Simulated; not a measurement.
# O12Bi4Ag4, a composed functional: a self-consistent calculation at fixed positions

Program: an electronic-structure code (development build), plane waves with its own PAW datasets. The cell is a slab in vacuum. It was generated, and needn't be a real material.

## Input

Lengths are in Å, energies in eV and positions fractional. Keys for the starting density, mixing and convergence are left out.

```yaml
crystal:
  lattice:
    - [8.440768, 0.0, 0.0]
    - [-0.048758, -5.574604, 0.0]
    - [0.0, 0.0, 22.40911125]
  atoms:
    - { symbol: O, position: [0.727118, 0.420948, 0.38600705] }
    - { symbol: O, position: [0.268358, 0.910312, 0.52674932] }
    - { symbol: O, position: [0.373786, 0.373359, 0.49224017] }
    - { symbol: O, position: [0.917797, 0.885595, 0.62069] }
    - { symbol: O, position: [0.552221, 0.990923, 0.44167621] }
    - { symbol: O, position: [0.072302, 0.452095, 0.57778491] }
    - { symbol: O, position: [0.994924, 0.267553, 0.43837192] }
    - { symbol: O, position: [0.546877, 0.725474, 0.57338609] }
    - { symbol: O, position: [0.882959, 0.780669, 0.46735419] }
    - { symbol: O, position: [0.429069, 0.286585, 0.60031058] }
    - { symbol: O, position: [0.185643, 0.702625, 0.37931] }
    - { symbol: O, position: [0.719463, 0.209756, 0.52111398] }
    - { symbol: Bi, position: [0.949322, 0.580075, 0.39546612] }
    - { symbol: Bi, position: [0.490415, 0.085178, 0.52691272] }
    - { symbol: Bi, position: [0.772028, 0.113661, 0.43129956] }
    - { symbol: Bi, position: [0.321621, 0.603883, 0.57195121] }
    - { symbol: Ag, position: [0.233186, 0.06199, 0.41610312] }
    - { symbol: Ag, position: [0.785093, 0.568303, 0.55382008] }
    - { symbol: Ag, position: [0.44939, 0.592599, 0.41161083] }
    - { symbol: Ag, position: [0.012771, 0.075673, 0.55323643] }
kpoints:
  mp_grid: { grid: [2, 3, 1], shift: [0.0, 0.0, 0.0] }
magnetization:
  spin_polarized: false
scf:
  occupations: { method: methfessel_paxton, width: 0.0198 }
  lower_state_search: "off"
hamiltonian:
  pseudopotentials: { kind: paw }
  xc: { exchange: { rpw86: 0.54, rpbe: 0.46 }, correlation: lyp }
efield:
  axis: 3
  dipole_correction: true
  amplitude: 0.036
basis:
  ecutwfc: 420
```

## Result

- Free energy: -87040.6257 eV per cell, -4352.0313 eV per atom (its zero depends on the PAW datasets)
- Energy extrapolated to zero smearing: -87040.6259 eV per cell
- Valence electrons: 208
- k-points at the start of the run: 4
- Spin: not polarised

Electrons near each atom are the smooth valence density's integral over a sphere (radii in Å: O 0.95, Bi 1.40, Ag 1.40). The spheres may overlap, only waves up to 11 Å⁻¹ are summed, and the values aren't ionic charges.

| Atom | Electrons |
|---|---|
| O 1 | 5.68 |
| O 2 | 5.69 |
| O 3 | 5.68 |
| O 4 | 5.31 |
| O 5 | 5.74 |
| O 6 | 5.41 |
| O 7 | 5.72 |
| O 8 | 5.63 |
| O 9 | 5.64 |
| O 10 | 5.64 |
| O 11 | 5.52 |
| O 12 | 5.71 |
| Bi 13 | 13.10 |
| Bi 14 | 13.23 |
| Bi 15 | 13.21 |
| Bi 16 | 13.01 |
| Ag 17 | 17.86 |
| Ag 18 | 17.81 |
| Ag 19 | 17.80 |
| Ag 20 | 17.90 |

Long-wave Fourier components of the smooth valence density, as its integral over the cell times exp(-iG·r), in electrons:

| h k l | d, Å | Re | Im |
|---|---|---|---|
| 0 0 1 | 22.409 | -184 | -12.2 |
| 0 0 2 | 11.205 | 122 | 16.2 |
| 1 0 0 | 8.440 | 1.66 | -1.18 |
| 1 0 1 | 7.899 | -2.06 | 0.09 |
| 1 0 -1 | 7.899 | 2.52 | -0.04 |
| 0 0 3 | 7.470 | -44.3 | -8.56 |
| 1 0 2 | 6.742 | -1.06 | 2.06 |
| 1 0 -2 | 6.742 | -8.05 | 4.01 |
| 0 0 4 | 5.602 | -22.4 | -8.27 |
| 1 0 3 | 5.594 | 5.19 | -4.03 |
| 1 0 -3 | 5.594 | 11.5 | -9.69 |
| 0 1 0 | 5.575 | -1.23 | -0.17 |
| 0 1 1 | 5.410 | -1.77 | 5.11 |
| 0 1 -1 | 5.410 | -2.22 | 0.10 |

This state isn't known to be the ground state.
